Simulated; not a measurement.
# TiRb2Cl6, a composed functional: a self-consistent calculation at fixed positions

Program: an electronic-structure code (development build), plane waves with its own PAW datasets. The cell is a known structure type with other elements put in, at an estimated volume. It was generated, and needn't be a real material.

## Input

Lengths are in Å, energies in eV and positions fractional. Keys for the starting density, mixing and convergence are left out.

```yaml
crystal:
  lattice:
    - [0.0, 5.08224, 5.08224]
    - [5.08224, 0.0, 5.08224]
    - [5.08224, 5.08224, 0.0]
  atoms:
    - { symbol: Ti, position: [0.0, 0.0, 0.0] }
    - { symbol: Rb, position: [0.25, 0.25, 0.25] }
    - { symbol: Rb, position: [0.75, 0.75, 0.75] }
    - { symbol: Cl, position: [0.77, 0.23, 0.23] }
    - { symbol: Cl, position: [0.23, 0.77, 0.23] }
    - { symbol: Cl, position: [0.23, 0.77, 0.77] }
    - { symbol: Cl, position: [0.77, 0.23, 0.77] }
    - { symbol: Cl, position: [0.23, 0.23, 0.77] }
    - { symbol: Cl, position: [0.77, 0.77, 0.23] }
kpoints:
  mp_grid: { grid: [3, 3, 3], shift: [0.0, 0.0, 0.0] }
magnetization:
  spin_polarized: false
scf:
  occupations: { method: methfessel_paxton, width: 0.0417 }
  lower_state_search: "off"
hamiltonian:
  pseudopotentials: { kind: paw }
  xc:
    exchange: { pbe: { weight: 1.0, kappa: 0.882, mu: 0.1639 } }
    correlation: pbesol
basis:
  ecutwfc: 420
```

## Result

- Free energy: -15412.0329 eV per cell, -1712.4481 eV per atom (its zero depends on the PAW datasets)
- Energy extrapolated to zero smearing: -15412.0329 eV per cell
- Valence electrons: 72
- k-points at the start of the run: 4
- Spin: not polarised

Electrons near each atom are the smooth valence density's integral over a sphere (radii in Å: Ti 1.40, Rb 1.40, Cl 1.28). The spheres may overlap, only waves up to 11 Å⁻¹ are summed, and the values aren't ionic charges.

| Atom | Electrons |
|---|---|
| Ti 1 | 11.11 |
| Rb 2 | 7.43 |
| Rb 3 | 7.43 |
| Cl 4 | 6.22 |
| Cl 5 | 6.22 |
| Cl 6 | 6.22 |
| Cl 7 | 6.22 |
| Cl 8 | 6.22 |
| Cl 9 | 6.22 |

Long-wave Fourier components of the smooth valence density, as its integral over the cell times exp(-iG·r), in electrons:

| h k l | d, Å | Re | Im |
|---|---|---|---|
| 0 0 1 | 5.869 | 14.5 | 0.00 |
| 0 1 0 | 5.869 | 14.5 | 0.00 |
| 1 0 0 | 5.869 | 14.5 | 0.00 |
| 1 1 1 | 5.869 | 14.5 | 0.00 |
| 0 1 1 | 5.082 | 8.05 | 0.00 |
| 1 0 1 | 5.082 | 8.05 | 0.00 |
| 1 1 0 | 5.082 | 8.05 | 0.00 |
| 0 1 -1 | 3.594 | 10.0 | 0.00 |
| 1 0 -1 | 3.594 | 10.0 | 0.00 |
| 1 1 2 | 3.594 | 10.0 | 0.00 |
| 1 2 1 | 3.594 | 10.0 | 0.00 |
| 1 -1 0 | 3.594 | 10.0 | 0.00 |
| 2 1 1 | 3.594 | 10.0 | 0.00 |
| 0 1 2 | 3.065 | 6.35 | 0.00 |

This state isn't known to be the ground state.
